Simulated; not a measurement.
# Hf2, r2SCAN: a self-consistent calculation at fixed positions

Program: an electronic-structure code (development build), plane waves with its own PAW datasets. The cell is a known structure type with other elements put in, at an estimated volume. It was generated, and needn't be a real material.

## Input

Lengths are in Å, energies in eV and positions fractional. Keys for the starting density, mixing and convergence are left out.

```yaml
crystal:
  lattice:
    - [1.693716, 2.933597, 0.0]
    - [-1.693716, 2.933597, 0.0]
    - [0.0, 0.0, 5.394526]
  atoms:
    - { symbol: Hf, position: [0.33333, 0.33334, 0.25] }
    - { symbol: Hf, position: [0.66666, 0.66667, 0.75] }
kpoints:
  mp_grid: { grid: [6, 6, 4], shift: [0.0, 0.0, 0.5] }
magnetization:
  spin_polarized: false
scf:
  occupations: { method: gaussian, width: 0.0708 }
  lower_state_search: "off"
hamiltonian:
  pseudopotentials: { kind: paw }
  xc: r2scan
basis:
  ecutwfc: 500
```

## Result

- Free energy: -31465.6267 eV per cell, -15732.8134 eV per atom (its zero depends on the PAW datasets)
- Energy extrapolated to zero smearing: -31465.6205 eV per cell
- Valence electrons: 52
- k-points at the start of the run: 14
- Spin: not polarised

Electrons near each atom are the smooth valence density's integral over a sphere (radii in Å: Hf 1.40). The spheres may overlap, only waves up to 11 Å⁻¹ are summed, and the values aren't ionic charges.

| Atom | Electrons |
|---|---|
| Hf 1 | 23.71 |
| Hf 2 | 23.71 |

Long-wave Fourier components of the smooth valence density, as its integral over the cell times exp(-iG·r), in electrons:

| h k l | d, Å | Re | Im |
|---|---|---|---|
| 1 1 0 | 2.934 | -17.1 | 0.00 |
| 0 1 0 | 2.934 | -17.1 | 0.00 |
| 1 0 0 | 2.934 | -17.1 | 0.00 |
| 0 0 2 | 2.697 | -32.0 | 0.00 |
| 0 1 1 | 2.577 | -26.7 | 0.00 |
| 0 1 -1 | 2.577 | 26.7 | 0.00 |
| 1 0 1 | 2.577 | -26.7 | 0.00 |
| 1 0 -1 | 2.577 | 26.7 | 0.00 |
| 1 1 1 | 2.577 | 26.7 | 0.00 |
| 1 1 -1 | 2.577 | -26.7 | 0.00 |
| 1 1 2 | 1.986 | 12.2 | 0.00 |
| 1 1 -2 | 1.986 | 12.2 | 0.00 |
| 0 1 2 | 1.986 | 12.2 | 0.00 |
| 0 1 -2 | 1.986 | 12.2 | 0.00 |

This state isn't known to be the ground state.
